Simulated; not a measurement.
# GaV3O, a composed functional: a self-consistent calculation at fixed positions

Program: an electronic-structure code (development build), plane waves with its own PAW datasets. The cell is a known structure type with other elements put in, at an estimated volume. It was generated, and needn't be a real material.

## Input

Lengths are in Å, energies in eV and positions fractional. Keys for the starting density, mixing and convergence are left out.

```yaml
crystal:
  lattice:
    - [3.867346, 0.0, 0.0]
    - [0.0, 3.867346, 0.0]
    - [0.0, 0.0, 3.867346]
  atoms:
    - { symbol: Ga, position: [0.0, 0.0, 0.0] }
    - { symbol: V, position: [0.0, 0.5, 0.5], spin: 2.0 }
    - { symbol: V, position: [0.5, 0.0, 0.5], spin: 2.0 }
    - { symbol: V, position: [0.5, 0.5, 0.0], spin: 2.0 }
    - { symbol: O, position: [0.5, 0.5, 0.5] }
kpoints:
  mp_grid: { grid: [5, 5, 5], shift: [0, 0, 0] }
magnetization:
  spin_polarized: true
scf:
  occupations: { method: gaussian, width: 0.0221 }
hamiltonian:
  pseudopotentials: { kind: paw }
  xc:
    exchange: hjs_pbesol
    correlation: pbesol
    exx: { coeff: 0.272, omega: 0.247 }
basis:
  ecutwfc: 420
```

## Result

- Free energy: -12998.7235 eV per cell, -2599.7447 eV per atom (its zero depends on the PAW datasets)
- Energy extrapolated to zero smearing: -12998.7235 eV per cell
- Valence electrons: 58
- k-points at the start of the run: 10
- Spin: collinear
- Total spin moment of the cell: about 1.8 μB

Electrons near each atom are the smooth valence density's integral over a sphere (radii in Å: Ga 1.40, V 1.40, O 0.95). The spheres may overlap, only waves up to 11 Å⁻¹ are summed, and the values aren't ionic charges. The spin moments are the program's own, from other spheres that don't overlap.

| Atom | Electrons | Spin moment, μB |
|---|---|---|
| Ga 1 | 12.51 | -0.01 |
| V 2 | 12.88 | -1.59 |
| V 3 | 12.86 | 1.41 |
| V 4 | 12.86 | 1.41 |
| O 5 | 6.04 | 0.00 |

Long-wave Fourier components of the smooth valence density, as its integral over the cell times exp(-iG·r), in electrons:

| h k l | d, Å | Re | Im |
|---|---|---|---|
| 0 0 1 | 3.867 | -4.34 | 0.00 |
| 0 1 0 | 3.867 | -4.33 | 0.00 |
| 1 0 0 | 3.867 | -4.26 | 0.00 |
| 0 1 1 | 2.735 | 4.94 | 0.00 |
| 0 1 -1 | 2.735 | 4.94 | 0.00 |
| 1 0 1 | 2.735 | 4.90 | 0.00 |
| 1 0 -1 | 2.735 | 4.90 | 0.00 |
| 1 1 0 | 2.735 | 4.90 | 0.00 |
| 1 -1 0 | 2.735 | 4.90 | 0.00 |
| 1 1 1 | 2.233 | 23.4 | 0.00 |
| 1 1 -1 | 2.233 | 23.4 | 0.00 |
| 1 -1 1 | 2.233 | 23.4 | 0.00 |
| 1 -1 -1 | 2.233 | 23.4 | 0.00 |
| 0 0 2 | 1.934 | 26.2 | 0.00 |

This state isn't known to be the ground state.
